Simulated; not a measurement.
# Se4Ti2O10, a composed functional: a self-consistent calculation at fixed positions

Program: an electronic-structure code (development build), plane waves with its own PAW datasets. The cell is a known structure type with other elements put in, at an estimated volume. It was generated, and needn't be a real material.

## Input

Lengths are in Å, energies in eV and positions fractional. Keys for the starting density, mixing and convergence are left out.

```yaml
crystal:
  lattice:
    - [0.0, 4.87395929, 0.0]
    - [6.19861238, -2.43697964, 0.0]
    - [2.99015039, 0.0, -7.41840926]
  atoms:
    - { symbol: Se, position: [0.2044, 0.2798, 0.17017] }
    - { symbol: Se, position: [0.9246, 0.7202, 0.32983] }
    - { symbol: Se, position: [0.7956, 0.7202, 0.82983] }
    - { symbol: Se, position: [0.0754, 0.2798, 0.67017] }
    - { symbol: Ti, position: [0.5, 0.0, 0.5] }
    - { symbol: Ti, position: [0.5, 0.0, 0.0] }
    - { symbol: O, position: [0.882, 0.0, 0.25] }
    - { symbol: O, position: [0.118, 0.0, 0.75] }
    - { symbol: O, position: [0.4009, 0.2512, 0.3407] }
    - { symbol: O, position: [0.1497, 0.7488, 0.1593] }
    - { symbol: O, position: [0.5991, 0.7488, 0.6593] }
    - { symbol: O, position: [0.8503, 0.2512, 0.8407] }
    - { symbol: O, position: [0.3987, 0.2524, 0.0126] }
    - { symbol: O, position: [0.1463, 0.7476, 0.4874] }
    - { symbol: O, position: [0.6013, 0.7476, 0.9874] }
    - { symbol: O, position: [0.8537, 0.2524, 0.5126] }
kpoints:
  mp_grid: { grid: [4, 3, 3], shift: [0.5, 0.5, 0.0] }
magnetization:
  spin_polarized: false
scf:
  occupations: { method: gaussian, width: 0.0135 }
  lower_state_search: "off"
hamiltonian:
  pseudopotentials: { kind: paw }
  xc: { exchange: { b88: 0.37, slater: 0.63 }, correlation: pbe }
basis:
  ecutwfc: 420
```

## Result

- Free energy: -32036.7476 eV per cell, -2002.2967 eV per atom (its zero depends on the PAW datasets)
- Energy extrapolated to zero smearing: -32036.7458 eV per cell
- Valence electrons: 148
- k-points at the start of the run: 18
- Spin: not polarised

Electrons near each atom are the smooth valence density's integral over a sphere (radii in Å: Se 1.40, Ti 1.40, O 0.95). The spheres may overlap, only waves up to 11 Å⁻¹ are summed, and the values aren't ionic charges.

| Atom | Electrons |
|---|---|
| Se 1 | 16.66 |
| Se 2 | 16.66 |
| Se 3 | 16.66 |
| Se 4 | 16.66 |
| Ti 5 | 11.54 |
| Ti 6 | 11.54 |
| O 7 | 5.70 |
| O 8 | 5.70 |
| O 9 | 5.80 |
| O 10 | 5.80 |
| O 11 | 5.80 |
| O 12 | 5.80 |
| O 13 | 5.79 |
| O 14 | 5.79 |
| O 15 | 5.79 |
| O 16 | 5.79 |

Long-wave Fourier components of the smooth valence density, as its integral over the cell times exp(-iG·r), in electrons:

| h k l | d, Å | Re | Im |
|---|---|---|---|
| 0 1 0 | 5.749 | 20.2 | 0.00 |
| 1 0 0 | 4.487 | 15.1 | 0.00 |
| 1 -1 0 | 4.487 | 15.1 | 0.00 |
| 1 0 1 | 4.115 | -31.1 | 0.00 |
| 1 -1 -1 | 4.115 | 31.1 | 0.00 |
| 0 1 2 | 3.838 | -13.4 | 0.00 |
| 0 0 2 | 3.709 | -7.45 | 0.00 |
| 1 0 -1 | 3.613 | 3.17 | 0.00 |
| 1 -1 1 | 3.613 | -3.16 | 0.00 |
| 1 1 1 | 3.131 | 21.4 | 0.00 |
| 1 -2 -1 | 3.131 | -21.4 | 0.00 |
| 1 0 2 | 3.089 | -63.4 | 0.00 |
| 1 -1 -2 | 3.089 | -63.4 | 0.00 |
| 1 -2 0 | 3.013 | -38.7 | 0.00 |

This state isn't known to be the ground state.
